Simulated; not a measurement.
# Sb4I4Se4, r2SCAN: a self-consistent calculation at fixed positions

Program: an electronic-structure code (development build), plane waves with its own PAW datasets. The cell is a crystal's, with a point defect. It was generated, and needn't be a real material.

## Input

Lengths are in Å, energies in eV and positions fractional. Keys for the starting density, mixing and convergence are left out.

```yaml
crystal:
  lattice:
    - [8.834367, 0.058597, -0.133084]
    - [0.027803, 3.995705, -0.016094]
    - [-0.159309, -0.040602, 10.4477]
  atoms:
    - { symbol: Sb, position: [0.135102, 0.332476, 0.128583] }
    - { symbol: Sb, position: [0.352937, 0.792511, 0.632981] }
    - { symbol: Sb, position: [0.613904, 0.281274, 0.372333] }
    - { symbol: Sb, position: [0.893048, 0.774198, 0.869734] }
    - { symbol: I, position: [0.814342, 0.316236, 0.025849] }
    - { symbol: Se, position: [0.651106, 0.724294, 0.50769] }
    - { symbol: Se, position: [0.355849, 0.182145, 0.451282] }
    - { symbol: Se, position: [0.173241, 0.765628, 0.917479] }
    - { symbol: I, position: [0.522955, 0.23987, 0.842013] }
    - { symbol: Se, position: [0.943254, 0.790515, 0.335823] }
    - { symbol: I, position: [0.978809, 0.233898, 0.688948] }
    - { symbol: I, position: [0.468996, 0.75379, 0.183869] }
kpoints:
  mp_grid: { grid: [2, 5, 2], shift: [0.5, 0.5, 0.5] }
magnetization:
  spin_polarized: false
scf:
  occupations: { method: fermi_dirac, width: 0.0229 }
  lower_state_search: "off"
hamiltonian:
  pseudopotentials: { kind: paw }
  xc: r2scan
basis:
  ecutwfc: 500
```

## Result

- Free energy: -78018.5505 eV per cell, -6501.5459 eV per atom (its zero depends on the PAW datasets)
- Energy extrapolated to zero smearing: -78018.5505 eV per cell
- Valence electrons: 192
- k-points at the start of the run: 10
- Spin: not polarised

Electrons near each atom are the smooth valence density's integral over a sphere (radii in Å: Sb 1.40, I 1.40, Se 1.40). The spheres may overlap, only waves up to 11 Å⁻¹ are summed, and the values aren't ionic charges.

| Atom | Electrons |
|---|---|
| Sb 1 | 12.73 |
| Sb 2 | 12.89 |
| Sb 3 | 13.27 |
| Sb 4 | 13.22 |
| I 5 | 15.23 |
| Se 6 | 15.25 |
| Se 7 | 15.17 |
| Se 8 | 14.98 |
| I 9 | 15.08 |
| Se 10 | 14.70 |
| I 11 | 15.14 |
| I 12 | 15.11 |

Long-wave Fourier components of the smooth valence density, as the integral over the cell of the density times exp(-iG·r), in electrons:

| h k l | d, Å | Re | Im |
|---|---|---|---|
| 0 0 1 | 10.444 | 0.63 | 1.96 |
| 1 0 0 | 8.831 | -4.99 | 4.39 |
| 1 0 -1 | 6.846 | 23.6 | -12.4 |
| 1 0 1 | 6.645 | 30.5 | 7.97 |
| 0 0 2 | 5.222 | 10.5 | 19.4 |
| 1 0 -2 | 4.556 | 9.92 | 6.63 |
| 1 0 2 | 4.436 | -24.9 | 4.42 |
| 2 0 0 | 4.415 | 23.1 | 11.7 |
| 2 0 -1 | 4.112 | 3.96 | -5.53 |
| 2 0 1 | 4.024 | -12.6 | -4.93 |
| 0 1 0 | 3.995 | 2.03 | 3.43 |
| 0 1 -1 | 3.741 | -12.7 | -10.5 |
| 0 1 1 | 3.722 | -8.93 | 2.97 |
| 1 1 0 | 3.659 | 2.45 | -3.91 |

This state isn't known to be the ground state.
